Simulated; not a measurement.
# NaMnO2, r2SCAN50: a self-consistent calculation at fixed positions

Program: an electronic-structure code (development build), plane waves with its own PAW datasets. The cell is a known structure type with other elements put in, at an estimated volume. It was generated, and needn't be a real material.

## Input

Lengths are in Å, energies in eV and positions fractional. Keys for the starting density, mixing and convergence are left out.

```yaml
crystal:
  lattice:
    - [1.427975, 2.473324, 0.0]
    - [-1.427975, 2.473324, 0.0]
    - [0.0, -1.648883, 5.271089]
  atoms:
    - { symbol: Na, position: [0.0, 0.0, 0.0] }
    - { symbol: Mn, position: [0.5, 0.5, 0.5], spin: 4.5 }
    - { symbol: O, position: [0.228, 0.228, 0.684] }
    - { symbol: O, position: [0.772, 0.772, 0.316] }
kpoints:
  mp_grid: { grid: [7, 7, 4], shift: [0, 0, 0] }
magnetization:
  spin_polarized: true
scf:
  occupations: { method: fermi_dirac }
hamiltonian:
  pseudopotentials: { kind: paw }
  xc: r2scan50
basis:
  ecutwfc: 500
```

## Result

- Free energy: -6527.3426 eV per cell, -1631.8357 eV per atom (its zero depends on the PAW datasets)
- Energy extrapolated to zero smearing: -6527.3426 eV per cell
- Valence electrons: 36
- k-points at the start of the run: 60
- Spin: collinear
- Total spin moment of the cell: about 4.0 μB

Electrons near each atom are the smooth valence density's integral over a sphere (radii in Å: Na 1.40, Mn 1.40, O 0.95). The spheres may overlap, only waves up to 11 Å⁻¹ are summed, and the values aren't ionic charges. The spin moments are the program's own, from other spheres that don't overlap.

| Atom | Electrons | Spin moment, μB |
|---|---|---|
| Na 1 | 8.60 | 0.00 |
| Mn 2 | 15.81 | 3.36 |
| O 3 | 5.95 | 0.10 |
| O 4 | 5.95 | 0.10 |

Long-wave Fourier components of the smooth valence density, as the integral over the cell of the density times exp(-iG·r), in electrons:

| h k l | d, Å | Re | Im |
|---|---|---|---|
| 0 0 1 | 5.271 | -9.47 | 0.00 |
| 0 0 2 | 2.635 | 9.97 | 0.00 |
| 0 1 0 | 2.444 | -1.75 | 0.00 |
| 1 1 -1 | 2.444 | -1.70 | 0.00 |
| 1 0 0 | 2.444 | -1.75 | 0.00 |
| 0 1 -1 | 2.361 | 7.33 | 0.00 |
| 1 1 0 | 2.361 | 7.35 | 0.00 |
| 1 0 -1 | 2.361 | 7.33 | 0.00 |
| 0 1 1 | 2.097 | 19.1 | 0.00 |
| 1 0 1 | 2.097 | 19.1 | 0.00 |
| 1 1 -2 | 2.097 | 18.9 | 0.00 |
| 0 1 -2 | 1.948 | 1.74 | 0.00 |
| 1 1 1 | 1.948 | 1.68 | 0.00 |
| 1 0 -2 | 1.948 | 1.74 | 0.00 |

This state isn't known to be the ground state.
